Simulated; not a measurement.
# RbClO3, PBE: a self-consistent calculation at fixed positions

Program: an electronic-structure code (development build), plane waves with its own PAW datasets. The cell is a known structure type with other elements put in, then strained and with its atoms displaced. It was generated, and needn't be a real material.

## Input

Lengths are in Å, energies in eV and positions fractional. Keys for the starting density, mixing and convergence are left out.

```yaml
crystal:
  lattice:
    - [3.112137, 1.803995, 2.682025]
    - [-3.201861, 1.84759, 2.757388]
    - [-0.007107, -3.704463, 2.755347]
  atoms:
    - { symbol: Rb, position: [0.00023, 0.997798, 0.983905] }
    - { symbol: Cl, position: [0.417953, 0.499001, 0.449774] }
    - { symbol: O, position: [0.507944, 0.170816, 0.509288] }
    - { symbol: O, position: [0.499863, 0.511484, 0.117071] }
    - { symbol: O, position: [0.130481, 0.520691, 0.523468] }
kpoints:
  mp_grid: { grid: [4, 4, 4], shift: [0.5, 0.5, 0.0] }
magnetization:
  spin_polarized: false
scf:
  occupations: { method: fermi_dirac }
  lower_state_search: "off"
hamiltonian:
  pseudopotentials: { kind: paw }
  xc: pbe
basis:
  ecutwfc: 420
```

## Result

- Free energy: -6044.0728 eV per cell, -1208.8146 eV per atom (its zero depends on the PAW datasets)
- Energy extrapolated to zero smearing: -6044.0728 eV per cell
- Valence electrons: 34
- k-points at the start of the run: 32
- Spin: not polarised

Electrons near each atom are the smooth valence density's integral over a sphere (radii in Å: Rb 1.40, Cl 1.28, O 0.95). The spheres may overlap, only waves up to 11 Å⁻¹ are summed, and the values aren't ionic charges.

| Atom | Electrons |
|---|---|
| Rb 1 | 7.44 |
| Cl 2 | 9.30 |
| O 3 | 5.77 |
| O 4 | 5.76 |
| O 5 | 6.19 |

Long-wave Fourier components of the smooth valence density, as the integral over the cell of the density times exp(-iG·r), in electrons:

| h k l | d, Å | Re | Im |
|---|---|---|---|
| 0 0 1 | 4.611 | -5.09 | -3.35 |
| 0 1 0 | 4.606 | -6.67 | -3.58 |
| 1 0 0 | 4.482 | -5.21 | -5.85 |
| 0 1 1 | 3.318 | 7.31 | 8.02 |
| 1 1 0 | 3.271 | 7.62 | 9.39 |
| 1 0 1 | 3.266 | 5.57 | 9.42 |
| 0 1 -1 | 3.203 | 6.24 | -0.27 |
| 1 0 -1 | 3.164 | 5.30 | -0.03 |
| 1 -1 0 | 3.156 | 5.99 | 0.88 |
| 1 1 1 | 2.731 | 8.08 | -12.0 |
| 1 1 -1 | 2.609 | 8.82 | -4.66 |
| 1 -1 -1 | 2.607 | 8.99 | 3.43 |
| 1 -1 1 | 2.602 | 9.78 | -3.68 |
| 0 0 2 | 2.306 | 11.6 | -3.50 |

This state isn't known to be the ground state.
